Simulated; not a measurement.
# PtSb2, r2SCAN: a self-consistent calculation at fixed positions

Program: an electronic-structure code (development build), plane waves with its own PAW datasets. The cell is a known structure type with other elements put in, then strained and with its atoms displaced. It was generated, and needn't be a real material.

## Input

Lengths are in Å, energies in eV and positions fractional. Keys for the starting density, mixing and convergence are left out.

```yaml
crystal:
  lattice:
    - [0.192683, 3.288953, 3.331932]
    - [3.424685, 0.090214, 3.4344]
    - [3.339946, 3.306682, 0.174953]
  atoms:
    - { symbol: Pt, position: [0.044001, 0.992611, 0.003544] }
    - { symbol: Sb, position: [0.225004, 0.248938, 0.298829] }
    - { symbol: Sb, position: [0.701222, 0.758225, 0.675702] }
kpoints:
  mp_grid: { grid: [5, 5, 5], shift: [0.5, 0.0, 0.5] }
magnetization:
  spin_polarized: false
scf:
  occupations: { method: gaussian, width: 0.0371 }
  lower_state_search: "off"
hamiltonian:
  pseudopotentials: { kind: paw }
  xc: r2scan
basis:
  ecutwfc: 500
```

## Result

- Free energy: -25534.5928 eV per cell, -8511.5309 eV per atom (its zero depends on the PAW datasets)
- Energy extrapolated to zero smearing: -25534.5926 eV per cell
- Valence electrons: 48
- k-points at the start of the run: 63
- Spin: not polarised

Electrons near each atom are the smooth valence density's integral over a sphere (radii in Å: Pt 1.40, Sb 1.40). The spheres may overlap, only waves up to 11 Å⁻¹ are summed, and the values aren't ionic charges.

| Atom | Electrons |
|---|---|
| Pt 1 | 17.27 |
| Sb 2 | 13.15 |
| Sb 3 | 13.35 |

Long-wave Fourier components of the smooth valence density, as its integral over the cell times exp(-iG·r), in electrons:

| h k l | d, Å | Re | Im |
|---|---|---|---|
| 1 1 1 | 3.959 | 21.5 | -0.79 |
| 0 1 0 | 3.817 | 13.7 | 0.64 |
| 0 0 1 | 3.690 | 5.16 | -0.86 |
| 1 0 0 | 3.663 | 10.8 | -3.82 |
| 1 1 0 | 3.286 | -7.11 | -6.62 |
| 0 1 1 | 3.276 | -5.98 | -0.73 |
| 1 0 1 | 3.251 | -4.93 | -8.63 |
| 1 2 1 | 2.424 | 21.3 | 1.77 |
| 1 1 2 | 2.345 | 16.8 | 1.23 |
| 2 1 1 | 2.335 | 17.6 | 1.94 |
| 0 1 -1 | 2.288 | 20.3 | -0.74 |
| 1 -1 0 | 2.272 | 20.5 | 0.85 |
| 1 0 -1 | 2.229 | 19.8 | -0.07 |
| 2 2 1 | 2.044 | 0.90 | -5.76 |

This state isn't known to be the ground state.
